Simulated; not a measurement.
# SrMnO3, a composed functional: a self-consistent calculation at fixed positions

Program: an electronic-structure code (development build), plane waves with its own PAW datasets. The cell is a known structure type with other elements put in, at an estimated volume. It was generated, and needn't be a real material.

## Input

Lengths are in Å, energies in eV and positions fractional. Keys for the starting density, mixing and convergence are left out.

```yaml
crystal:
  lattice:
    - [3.90766527, 0.0, 0.0]
    - [0.01091215, 3.90764614, 0.0]
    - [0.01091215, 0.01088295, 3.90763607]
  atoms:
    - { symbol: Sr, position: [0.0, 0.0, 0.0] }
    - { symbol: Mn, position: [0.488, 0.488, 0.488] }
    - { symbol: O, position: [0.5116, 0.5116, 0.0195] }
    - { symbol: O, position: [0.0195, 0.5116, 0.5116] }
    - { symbol: O, position: [0.5116, 0.0195, 0.5116] }
kpoints:
  mp_grid: { grid: [5, 5, 5], shift: [0.0, 0.0, 0.0] }
magnetization:
  spin_polarized: false
scf:
  occupations: { method: fermi_dirac, width: 0.0177 }
  lower_state_search: "off"
hamiltonian:
  pseudopotentials: { kind: paw }
  xc: { exchange: r2scan, correlation: pbesol }
basis:
  ecutwfc: 500
```

## Result

- Free energy: -9182.6030 eV per cell, -1836.5206 eV per atom (its zero depends on the PAW datasets)
- Energy extrapolated to zero smearing: -9182.5948 eV per cell
- Valence electrons: 43
- k-points at the start of the run: 19
- Spin: not polarised

Electrons near each atom are the smooth valence density's integral over a sphere (radii in Å: Sr 1.40, Mn 1.40, O 0.95). The spheres may overlap, only waves up to 11 Å⁻¹ are summed, and the values aren't ionic charges.

| Atom | Electrons |
|---|---|
| Sr 1 | 8.02 |
| Mn 2 | 15.58 |
| O 3 | 5.71 |
| O 4 | 5.71 |
| O 5 | 5.71 |

Long-wave Fourier components of the smooth valence density, as the integral over the cell of the density times exp(-iG·r), in electrons:

| h k l | d, Å | Re | Im |
|---|---|---|---|
| 0 0 1 | 3.908 | -10.7 | -0.77 |
| 0 1 0 | 3.908 | -10.7 | -0.77 |
| 1 0 0 | 3.908 | -10.7 | -0.77 |
| 0 1 1 | 2.767 | 9.58 | 2.55 |
| 1 0 1 | 2.767 | 9.58 | 2.55 |
| 1 1 0 | 2.767 | 9.58 | 2.55 |
| 0 1 -1 | 2.759 | 9.58 | 0.00 |
| 1 0 -1 | 2.759 | 9.58 | 0.00 |
| 1 -1 0 | 2.759 | 9.58 | 0.00 |
| 1 1 1 | 2.262 | 5.15 | -4.77 |
| 1 -1 -1 | 2.254 | 5.24 | 1.60 |
| 1 1 -1 | 2.254 | 5.24 | -1.60 |
| 1 -1 1 | 2.254 | 5.24 | -1.60 |
| 0 0 2 | 1.954 | 17.9 | -0.47 |

This state isn't known to be the ground state. Spin polarisation was switched off, and a magnetic state may lie much lower.
